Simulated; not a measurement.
# PdBSc3, PBE: a self-consistent calculation at fixed positions

Program: an electronic-structure code (development build), plane waves with its own PAW datasets. The cell is a known structure type with other elements put in, then strained and with its atoms displaced. It was generated, and needn't be a real material.

## Input

Lengths are in Å, energies in eV and positions fractional. Keys for the starting density, mixing and convergence are left out.

```yaml
crystal:
  lattice:
    - [4.282672, -0.05684, 0.047823]
    - [-0.05684, 4.3127, 0.058707]
    - [0.047823, 0.058707, 4.374663]
  atoms:
    - { symbol: Pd, position: [0.019214, 0.995997, 0.993772] }
    - { symbol: B, position: [0.504331, 0.487385, 0.485666] }
    - { symbol: Sc, position: [0.007111, 0.516216, 0.508804] }
    - { symbol: Sc, position: [0.515951, 0.006117, 0.488131] }
    - { symbol: Sc, position: [0.493339, 0.505071, 0.994312] }
kpoints:
  mp_grid: { grid: [4, 4, 4], shift: [0.5, 0.5, 0.0] }
magnetization:
  spin_polarized: false
scf:
  occupations: { method: fermi_dirac }
  lower_state_search: "off"
hamiltonian:
  pseudopotentials: { kind: paw }
  xc: pbe
basis:
  ecutwfc: 420
```

## Result

- Free energy: -13536.6748 eV per cell, -2707.3350 eV per atom (its zero depends on the PAW datasets)
- Energy extrapolated to zero smearing: -13536.5944 eV per cell
- Valence electrons: 54
- k-points at the start of the run: 32
- Spin: not polarised

Electrons near each atom are the smooth valence density's integral over a sphere (radii in Å: Pd 1.40, B 1.15, Sc 1.40). The spheres may overlap, only waves up to 11 Å⁻¹ are summed, and the values aren't ionic charges.

| Atom | Electrons |
|---|---|
| Pd 1 | 17.27 |
| B 2 | 3.36 |
| Sc 3 | 9.95 |
| Sc 4 | 9.94 |
| Sc 5 | 9.89 |

Long-wave Fourier components of the smooth valence density, as its integral over the cell times exp(-iG·r), in electrons:

| h k l | d, Å | Re | Im |
|---|---|---|---|
| 0 0 1 | 4.373 | 4.05 | 0.48 |
| 0 1 0 | 4.310 | 4.04 | 0.94 |
| 1 0 0 | 4.281 | 3.93 | -1.58 |
| 0 1 1 | 3.113 | 7.06 | -0.18 |
| 1 0 1 | 3.094 | 7.15 | -0.88 |
| 1 -1 0 | 3.079 | 6.95 | -1.43 |
| 0 1 -1 | 3.028 | 7.09 | 0.68 |
| 1 0 -1 | 3.025 | 6.77 | -3.28 |
| 1 1 0 | 2.997 | 7.02 | 0.85 |
| 1 -1 -1 | 2.522 | 24.7 | -1.52 |
| 1 -1 1 | 2.514 | 24.8 | -0.37 |
| 1 1 1 | 2.514 | 24.7 | -1.89 |
| 1 1 -1 | 2.433 | 23.9 | -2.95 |
| 0 0 2 | 2.186 | 22.8 | 1.31 |

This state isn't known to be the ground state.
